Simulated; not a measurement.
# AuGa, r2SCAN: a self-consistent calculation at fixed positions

Program: an electronic-structure code (development build), plane waves with its own PAW datasets. The system is an isolated atom, molecule or cluster in a periodic box.

## Input

Lengths are in Å, energies in eV and positions fractional. Keys for the starting density, mixing and convergence are left out.

```yaml
crystal:
  lattice:
    - [11.174174, 0.0, 0.0]
    - [0.0, 11.367485, 0.0]
    - [0.0, 0.0, 10.417219]
  atoms:
    - { symbol: Au, position: [0.557367, 0.576181, 0.098853] }
    - { symbol: Ga, position: [0.425726, 0.817704, 0.957058] }
kpoints:
  mp_grid: { grid: [1, 1, 1], shift: [0.0, 0.0, 0.0] }
magnetization:
  spin_polarized: false
scf:
  occupations: { method: fermi_dirac, width: 0.0397 }
  lower_state_search: "off"
hamiltonian:
  pseudopotentials: { kind: paw }
  xc: r2scan
basis:
  ecutwfc: 500
```

## Result

- Free energy: -16949.3420 eV per cell, -8474.6710 eV per atom (its zero depends on the PAW datasets)
- Energy extrapolated to zero smearing: -16949.3420 eV per cell
- Valence electrons: 32
- k-points at the start of the run: 1
- Spin: not polarised

Electrons near each atom are the smooth valence density's integral over a sphere (radii in Å: Au 1.40, Ga 1.40). The spheres may overlap, only waves up to 11 Å⁻¹ are summed, and the values aren't ionic charges.

| Atom | Electrons |
|---|---|
| Au 1 | 17.66 |
| Ga 2 | 11.37 |

Long-wave Fourier components of the smooth valence density, as its integral over the cell times exp(-iG·r), in electrons:

| h k l | d, Å | Re | Im |
|---|---|---|---|
| 0 1 0 | 11.367 | -11.5 | 19.8 |
| 1 0 0 | 11.174 | -28.4 | 1.06 |
| 0 0 1 | 10.417 | 26.8 | -7.52 |
| 1 1 0 | 7.969 | 12.4 | -25.2 |
| 1 -1 0 | 7.969 | 8.66 | 9.62 |
| 0 1 1 | 7.680 | -6.22 | 27.5 |
| 0 1 -1 | 7.680 | -10.2 | 6.58 |
| 1 0 1 | 7.620 | -18.7 | 6.86 |
| 1 0 -1 | 7.620 | -28.8 | -6.89 |
| 1 1 1 | 6.329 | 5.42 | -28.0 |
| 1 1 -1 | 6.329 | 14.1 | -15.0 |
| 1 -1 1 | 6.329 | 4.73 | -3.65 |
| 1 -1 -1 | 6.329 | 5.91 | 20.9 |
| 0 2 0 | 5.684 | 2.15 | -5.31 |

This state isn't known to be the ground state.
